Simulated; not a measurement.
# Cu2Co4O8, PBE +U: a self-consistent calculation at fixed positions

Program: an electronic-structure code (development build), plane waves with its own PAW datasets. The cell is a known structure type with other elements put in, at an estimated volume. It was generated, and needn't be a real material.

## Input

Lengths are in Å, energies in eV and positions fractional. Keys for the starting density, mixing and convergence are left out.

```yaml
crystal:
  lattice:
    - [-3.04422455, 3.04422455, 3.89455305]
    - [3.04422455, -3.04422455, 3.89455305]
    - [3.04422455, 3.04422455, -3.89455305]
  atoms:
    - { symbol: Cu, position: [0.125, 0.875, 0.25], spin: 1.0 }
    - { symbol: Cu, position: [0.875, 0.125, 0.75], spin: 1.0 }
    - { symbol: Co, position: [0.0, 0.5, 0.5], spin: 3.0 }
    - { symbol: Co, position: [0.5, 0.5, 0.5], spin: 3.0 }
    - { symbol: Co, position: [0.5, 0.5, 0.0], spin: 3.0 }
    - { symbol: Co, position: [0.5, 0.0, 0.0], spin: 3.0 }
    - { symbol: O, position: [0.7106, 0.2413, 0.4693] }
    - { symbol: O, position: [0.2413, 0.272, 0.5307] }
    - { symbol: O, position: [0.272, 0.2413, 0.0307] }
    - { symbol: O, position: [0.2413, 0.7106, 0.9693] }
    - { symbol: O, position: [0.2894, 0.7587, 0.5307] }
    - { symbol: O, position: [0.7587, 0.2894, 0.0307] }
    - { symbol: O, position: [0.728, 0.7587, 0.9693] }
    - { symbol: O, position: [0.7587, 0.728, 0.4693] }
kpoints:
  mp_grid: { grid: [4, 4, 4], shift: [0.5, 0.5, 0.5] }
magnetization:
  spin_polarized: true
scf:
  occupations: { method: fermi_dirac, width: 0.0654 }
hamiltonian:
  pseudopotentials: { kind: paw }
  xc: pbe
  hubbard:
    projectors: all-electron-ortho-atomic
    sites:
      - { species: Co, l: d, u_eff: 2.44 }
      - { species: Cu, l: d, u_eff: 3.44 }
basis:
  ecutwfc: 420
```

## Result

- Free energy: -38279.3497 eV per cell, -2734.2393 eV per atom (its zero depends on the PAW datasets)
- Energy extrapolated to zero smearing: -38279.3450 eV per cell
- Valence electrons: 154
- k-points at the start of the run: 32 (the crystal's symmetry wasn't imposed)
- Spin: collinear
- Total spin moment of the cell: about -2.0 μB

Electrons near each atom are the smooth valence density's integral over a sphere (radii in Å: Cu 1.40, Co 1.39, O 0.95). The spheres may overlap, only waves up to 11 Å⁻¹ are summed, and the values aren't ionic charges. The spin moments are the program's own, from other spheres that don't overlap.

| Atom | Electrons | Spin moment, μB |
|---|---|---|
| Cu 1 | 18.99 | -0.57 |
| Cu 2 | 18.99 | -0.57 |
| Co 3 | 16.93 | -0.05 |
| Co 4 | 16.93 | -0.05 |
| Co 5 | 16.93 | -0.05 |
| Co 6 | 16.93 | -0.05 |
| O 7 | 5.61 | -0.07 |
| O 8 | 5.61 | -0.07 |
| O 9 | 5.61 | -0.07 |
| O 10 | 5.61 | -0.07 |
| O 11 | 5.61 | -0.07 |
| O 12 | 5.61 | -0.07 |
| O 13 | 5.61 | -0.07 |
| O 14 | 5.61 | -0.07 |

Long-wave Fourier components of the smooth valence density, as the integral over the cell of the density times exp(-iG·r), in electrons:

| h k l | d, Å | Re | Im |
|---|---|---|---|
| 0 1 0 | 4.797 | -8.72 | 0.00 |
| 0 1 -1 | 4.797 | 8.72 | 0.00 |
| 1 0 0 | 4.797 | -8.72 | 0.00 |
| 1 0 -1 | 4.797 | -8.72 | 0.00 |
| 1 -1 -1 | 3.044 | 30.3 | 0.00 |
| 1 -1 1 | 3.044 | -30.3 | 0.00 |
| 0 2 -1 | 2.888 | -27.6 | 0.00 |
| 1 1 0 | 2.888 | 27.6 | 0.00 |
| 1 1 -2 | 2.888 | -27.6 | 0.00 |
| 2 0 -1 | 2.888 | 27.6 | 0.00 |
| 0 1 1 | 2.570 | 38.1 | 0.00 |
| 1 -2 0 | 2.570 | -38.1 | 0.00 |
| 2 -1 -1 | 2.570 | 38.1 | 0.00 |
| 0 1 -2 | 2.570 | -38.1 | 0.00 |

This state isn't known to be the ground state.
